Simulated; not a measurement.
# O8CoTa2Li2, r2SCAN: a self-consistent calculation at fixed positions

Program: an electronic-structure code (development build), plane waves with its own PAW datasets. The cell is a known structure type with other elements put in, at an estimated volume. It was generated, and needn't be a real material.

## Input

Lengths are in Å, energies in eV and positions fractional. Keys for the starting density, mixing and convergence are left out.

```yaml
crystal:
  lattice:
    - [4.932372, 0.0, 0.0]
    - [2.430098, 5.098758, 0.0]
    - [-0.150202, 2.227133, 5.456295]
  atoms:
    - { symbol: O, position: [0.033, 0.2413, 0.9237] }
    - { symbol: O, position: [0.967, 0.7587, 0.0763] }
    - { symbol: Co, position: [0.5, 0.0, 0.0] }
    - { symbol: Ta, position: [0.7374, 0.5335, 0.6644] }
    - { symbol: Ta, position: [0.2626, 0.4665, 0.3356] }
    - { symbol: O, position: [0.5492, 0.2783, 0.6668] }
    - { symbol: O, position: [0.4508, 0.7217, 0.3332] }
    - { symbol: O, position: [0.9554, 0.726, 0.5409] }
    - { symbol: O, position: [0.0446, 0.274, 0.4591] }
    - { symbol: O, position: [0.4868, 0.7506, 0.8065] }
    - { symbol: O, position: [0.5132, 0.2494, 0.1935] }
    - { symbol: Li, position: [0.977, 0.074, 0.257] }
    - { symbol: Li, position: [0.023, 0.926, 0.743] }
kpoints:
  mp_grid: { grid: [4, 4, 4], shift: [0.0, 0.5, 0.0] }
magnetization:
  spin_polarized: false
scf:
  occupations: { method: fermi_dirac }
  lower_state_search: "off"
hamiltonian:
  pseudopotentials: { kind: paw }
  xc: r2scan
basis:
  ecutwfc: 500
```

## Result

- Free energy: -29987.2478 eV per cell, -2306.7114 eV per atom (its zero depends on the PAW datasets)
- Energy extrapolated to zero smearing: -29987.1470 eV per cell
- Valence electrons: 97
- k-points at the start of the run: 32
- Spin: not polarised

Electrons near each atom are the smooth valence density's integral over a sphere (radii in Å: O 0.95, Co 1.39, Ta 1.40, Li 1.40). The spheres may overlap, only waves up to 11 Å⁻¹ are summed, and the values aren't ionic charges.

| Atom | Electrons |
|---|---|
| O 1 | 5.77 |
| O 2 | 5.77 |
| Co 3 | 16.33 |
| Ta 4 | 12.59 |
| Ta 5 | 12.59 |
| O 6 | 5.77 |
| O 7 | 5.77 |
| O 8 | 5.81 |
| O 9 | 5.81 |
| O 10 | 5.80 |
| O 11 | 5.80 |
| Li 12 | 3.42 |
| Li 13 | 3.42 |

Long-wave Fourier components of the smooth valence density, as its integral over the cell times exp(-iG·r), in electrons:

| h k l | d, Å | Re | Im |
|---|---|---|---|
| 0 0 1 | 5.456 | 1.95 | 0.00 |
| 0 1 0 | 4.721 | -2.42 | 0.00 |
| 0 1 1 | 4.512 | 22.3 | 0.00 |
| 1 1 0 | 4.376 | -12.6 | 0.00 |
| 1 0 0 | 4.366 | -11.2 | 0.00 |
| 1 0 -1 | 3.792 | 2.22 | 0.00 |
| 1 1 1 | 3.702 | 4.10 | 0.00 |
| 1 1 -1 | 3.184 | -25.4 | 0.00 |
| 1 0 1 | 3.123 | -24.0 | 0.00 |
| 0 1 -1 | 3.046 | 24.3 | 0.00 |
| 0 1 2 | 2.880 | 15.1 | 0.00 |
| 1 -1 -1 | 2.771 | -21.9 | 0.00 |
| 1 2 1 | 2.740 | -22.1 | 0.00 |
| 0 0 2 | 2.728 | 4.28 | 0.00 |

This state isn't known to be the ground state.
